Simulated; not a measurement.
# Nb2Pt4, PBE: a self-consistent calculation at fixed positions

Program: an electronic-structure code (development build), plane waves with its own PAW datasets. The cell is a crystal's, with a point defect. It was generated, and needn't be a real material.

## Input

Lengths are in Å, energies in eV and positions fractional. Keys for the starting density, mixing and convergence are left out.

```yaml
crystal:
  lattice:
    - [-0.004222, -0.003329, 4.025479]
    - [5.707314, -0.009238, -0.005986]
    - [1.421965, 4.273897, -2.017799]
  atoms:
    - { symbol: Nb, position: [0.332413, 0.332409, 0.671221] }
    - { symbol: Pt, position: [0.340299, 0.828911, 0.674795] }
    - { symbol: Pt, position: [0.656076, 0.165086, 0.319903] }
    - { symbol: Pt, position: [0.65408, 0.682162, 0.323658] }
    - { symbol: Nb, position: [0.007264, 0.000476, 0.002465] }
    - { symbol: Pt, position: [0.997379, 0.490723, 0.993728] }
kpoints:
  mp_grid: { grid: [5, 4, 4], shift: [0.0, 0.5, 0.0] }
magnetization:
  spin_polarized: false
scf:
  occupations: { method: fermi_dirac }
  lower_state_search: "off"
hamiltonian:
  pseudopotentials: { kind: paw }
  xc: pbe
basis:
  ecutwfc: 420
```

## Result

- Free energy: -59199.9904 eV per cell, -9866.6651 eV per atom (its zero depends on the PAW datasets)
- Energy extrapolated to zero smearing: -59199.9044 eV per cell
- Valence electrons: 98
- k-points at the start of the run: 40
- Spin: not polarised

Electrons near each atom are the smooth valence density's integral over a sphere (radii in Å: Nb 1.40, Pt 1.40). The spheres may overlap, only waves up to 11 Å⁻¹ are summed, and the values aren't ionic charges.

| Atom | Electrons |
|---|---|
| Nb 1 | 11.35 |
| Pt 2 | 17.08 |
| Pt 3 | 17.10 |
| Pt 4 | 17.05 |
| Nb 5 | 11.40 |
| Pt 6 | 17.09 |

Long-wave Fourier components of the smooth valence density, as the integral over the cell of the density times exp(-iG·r), in electrons:

| h k l | d, Å | Re | Im |
|---|---|---|---|
| 0 1 0 | 5.419 | -1.26 | 4.21 |
| 0 0 1 | 4.274 | 0.30 | -4.10 |
| 0 1 1 | 4.026 | -9.07 | -3.14 |
| 1 0 -1 | 3.644 | -2.58 | -4.64 |
| 1 0 0 | 3.640 | -4.26 | 3.02 |
| 1 -1 -1 | 3.233 | -3.13 | 3.36 |
| 1 1 0 | 3.225 | -3.32 | -4.58 |
| 0 1 -1 | 2.938 | -2.28 | -2.87 |
| 1 -1 0 | 2.852 | -8.08 | 2.13 |
| 1 1 -1 | 2.851 | -8.02 | -1.42 |
| 0 2 0 | 2.709 | -3.88 | -1.51 |
| 0 2 1 | 2.704 | -1.76 | 4.75 |
| 1 -1 -2 | 2.371 | -0.45 | -2.70 |
| 1 1 1 | 2.366 | -0.44 | 1.93 |

This state isn't known to be the ground state.
